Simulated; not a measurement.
# BaTe, PBE: a self-consistent calculation at fixed positions

Program: an electronic-structure code (development build), plane waves with its own PAW datasets. The cell matches entry 1010423 of the Crystallography Open Database, at 1.112 times its volume per atom.

## Input

Lengths are in Å, energies in eV and positions fractional. Keys for the starting density, mixing and convergence are left out.

```yaml
crystal:
  lattice:
    - [0.0, 3.532578, 3.532578]
    - [3.532578, 0.0, 3.532578]
    - [3.532578, 3.532578, 0.0]
  atoms:
    - { symbol: Ba, position: [0.0, 0.0, 0.0] }
    - { symbol: Te, position: [0.5, 0.5, 0.5] }
kpoints:
  mp_grid: { grid: [5, 5, 5], shift: [0.0, 0.0, 0.0] }
magnetization:
  spin_polarized: false
scf:
  occupations: { method: fermi_dirac }
  lower_state_search: "off"
hamiltonian:
  pseudopotentials: { kind: paw }
  xc: pbe
basis:
  ecutwfc: 420
```

## Result

- Free energy: -12933.1365 eV per cell, -6466.5682 eV per atom (its zero depends on the PAW datasets)
- Energy extrapolated to zero smearing: -12933.1365 eV per cell
- Valence electrons: 26
- k-points at the start of the run: 10
- Spin: not polarised

Electrons near each atom are the smooth valence density's integral over a sphere (radii in Å: Ba 1.40, Te 1.40). The spheres may overlap, only waves up to 11 Å⁻¹ are summed, and the values aren't ionic charges.

| Atom | Electrons |
|---|---|
| Ba 1 | 7.33 |
| Te 2 | 14.19 |

Long-wave Fourier components of the smooth valence density, as its integral over the cell times exp(-iG·r), in electrons:

| h k l | d, Å | Re | Im |
|---|---|---|---|
| 0 0 1 | 4.079 | -6.57 | 0.00 |
| 0 1 0 | 4.079 | -6.57 | 0.00 |
| 1 0 0 | 4.079 | -6.57 | 0.00 |
| 1 1 1 | 4.079 | -6.57 | 0.00 |
| 0 1 1 | 3.533 | 15.2 | 0.00 |
| 1 0 1 | 3.533 | 15.2 | 0.00 |
| 1 1 0 | 3.533 | 15.2 | 0.00 |
| 0 1 -1 | 2.498 | 10.1 | 0.00 |
| 1 0 -1 | 2.498 | 10.1 | 0.00 |
| 1 1 2 | 2.498 | 10.1 | 0.00 |
| 1 2 1 | 2.498 | 10.1 | 0.00 |
| 1 -1 0 | 2.498 | 10.1 | 0.00 |
| 2 1 1 | 2.498 | 10.1 | 0.00 |
| 0 1 2 | 2.130 | -5.06 | 0.00 |

This state isn't known to be the ground state.
